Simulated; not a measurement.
# Fe2C2O6, PBE +U: a self-consistent calculation at fixed positions

Program: an electronic-structure code (development build), plane waves with its own PAW datasets. The cell matches entry 9015885 of the Crystallography Open Database, at 0.963 times its volume per atom.

## Input

Lengths are in Å, energies in eV and positions fractional. Keys for the starting density, mixing and convergence are left out.

```yaml
crystal:
  lattice:
    - [2.14676579, 1.23943631, 4.1210497]
    - [-2.14676579, 1.23943631, 4.1210497]
    - [0.0, -2.47887262, 4.1210497]
  atoms:
    - { symbol: Fe, position: [0.0, 0.0, 0.0] }
    - { symbol: Fe, position: [0.5, 0.5, 0.5] }
    - { symbol: C, position: [0.25, 0.25, 0.25] }
    - { symbol: C, position: [0.75, 0.75, 0.75] }
    - { symbol: O, position: [0.5386, 0.9614, 0.25] }
    - { symbol: O, position: [0.25, 0.5386, 0.9614] }
    - { symbol: O, position: [0.9614, 0.25, 0.5386] }
    - { symbol: O, position: [0.4614, 0.0386, 0.75] }
    - { symbol: O, position: [0.75, 0.4614, 0.0386] }
    - { symbol: O, position: [0.0386, 0.75, 0.4614] }
kpoints:
  mp_grid: { grid: [5, 5, 5], shift: [0.0, 0.0, 0.0] }
magnetization:
  spin_polarized: true
scf:
  occupations: { method: fermi_dirac }
hamiltonian:
  pseudopotentials: { kind: paw }
  xc: pbe
  hubbard:
    projectors: all-electron-ortho-atomic
    sites: [{ species: Fe, l: d, u_eff: 1.64 }]
basis:
  ecutwfc: 420
```

## Result

- Free energy: -12857.9687 eV per cell, -1285.7969 eV per atom (its zero depends on the PAW datasets)
- Energy extrapolated to zero smearing: -12857.9686 eV per cell
- Valence electrons: 76
- k-points at the start of the run: 19
- Spin: collinear, with every site's spin moment under 0.01 μB

Electrons near each atom are the smooth valence density's integral over a sphere (radii in Å: Fe 1.40, C 1.06, O 0.95). The spheres may overlap, only waves up to 11 Å⁻¹ are summed, and the values aren't ionic charges.

| Atom | Electrons |
|---|---|
| Fe 1 | 17.87 |
| Fe 2 | 17.87 |
| C 3 | 6.63 |
| C 4 | 6.63 |
| O 5 | 6.21 |
| O 6 | 6.21 |
| O 7 | 6.21 |
| O 8 | 6.21 |
| O 9 | 6.21 |
| O 10 | 6.21 |

Long-wave Fourier components of the smooth valence density, as its integral over the cell times exp(-iG·r), in electrons:

| h k l | d, Å | Re | Im |
|---|---|---|---|
| 0 1 1 | 3.186 | 14.5 | 0.00 |
| 1 0 1 | 3.186 | 14.5 | 0.00 |
| 1 1 0 | 3.186 | 14.5 | 0.00 |
| 1 1 2 | 2.377 | 26.6 | 0.00 |
| 1 2 1 | 2.377 | 26.6 | 0.00 |
| 2 1 1 | 2.377 | 26.6 | 0.00 |
| 1 -1 0 | 2.147 | 11.6 | 0.00 |
| 0 1 -1 | 2.147 | 11.6 | 0.00 |
| 1 0 -1 | 2.147 | 11.6 | 0.00 |
| 2 2 2 | 2.061 | -4.05 | 0.00 |
| 0 2 1 | 1.904 | 13.8 | 0.00 |
| 2 0 1 | 1.904 | -13.8 | 0.00 |
| 0 1 2 | 1.904 | -13.8 | 0.00 |
| 1 0 2 | 1.904 | 13.8 | 0.00 |

This state isn't known to be the ground state.
